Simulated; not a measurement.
# LaS2Rb, r2SCAN: a self-consistent calculation at fixed positions

Program: an electronic-structure code (development build), plane waves with its own PAW datasets. The cell is a known structure type with other elements put in, at an estimated volume. It was generated, and needn't be a real material.

## Input

Lengths are in Å, energies in eV and positions fractional. Keys for the starting density, mixing and convergence are left out.

```yaml
crystal:
  lattice:
    - [2.088202, 3.616868, 0.0]
    - [-2.088202, 3.616868, 0.0]
    - [0.0, -2.411245, 7.68816]
  atoms:
    - { symbol: La, position: [0.5, 0.5, 0.5] }
    - { symbol: S, position: [0.2321, 0.2321, 0.6963] }
    - { symbol: S, position: [0.7679, 0.7679, 0.3037] }
    - { symbol: Rb, position: [0.0, 0.0, 0.0] }
kpoints:
  mp_grid: { grid: [5, 5, 3], shift: [0.5, 0.5, 0.0] }
magnetization:
  spin_polarized: false
scf:
  occupations: { method: fermi_dirac, width: 0.0404 }
  lower_state_search: "off"
hamiltonian:
  pseudopotentials: { kind: paw }
  xc: r2scan
basis:
  ecutwfc: 500
```

## Result

- Free energy: -11362.9190 eV per cell, -2840.7297 eV per atom (its zero depends on the PAW datasets)
- Energy extrapolated to zero smearing: -11362.9190 eV per cell
- Valence electrons: 32
- k-points at the start of the run: 24
- Spin: not polarised

Electrons near each atom are the smooth valence density's integral over a sphere (radii in Å: La 1.40, S 1.32, Rb 1.40). The spheres may overlap, only waves up to 11 Å⁻¹ are summed, and the values aren't ionic charges.

| Atom | Electrons |
|---|---|
| La 1 | 8.20 |
| S 2 | 5.42 |
| S 3 | 5.42 |
| Rb 4 | 7.48 |

Long-wave Fourier components of the smooth valence density, as its integral over the cell times exp(-iG·r), in electrons:

| h k l | d, Å | Re | Im |
|---|---|---|---|
| 0 0 1 | 7.688 | -4.99 | 0.00 |
| 0 0 2 | 3.844 | 5.06 | 0.00 |
| 1 1 -1 | 3.573 | 0.76 | 0.00 |
| 1 0 0 | 3.573 | 0.76 | 0.00 |
| 0 1 0 | 3.573 | 0.76 | 0.00 |
| 1 0 -1 | 3.451 | 3.29 | 0.00 |
| 0 1 -1 | 3.451 | 3.29 | 0.00 |
| 1 1 0 | 3.451 | 3.29 | 0.00 |
| 1 0 1 | 3.064 | 13.5 | 0.00 |
| 1 1 -2 | 3.064 | 13.5 | 0.00 |
| 0 1 1 | 3.064 | 13.5 | 0.00 |
| 0 1 -2 | 2.846 | 2.85 | 0.00 |
| 1 0 -2 | 2.846 | 2.85 | 0.00 |
| 1 1 1 | 2.846 | 2.85 | 0.00 |

This state isn't known to be the ground state.
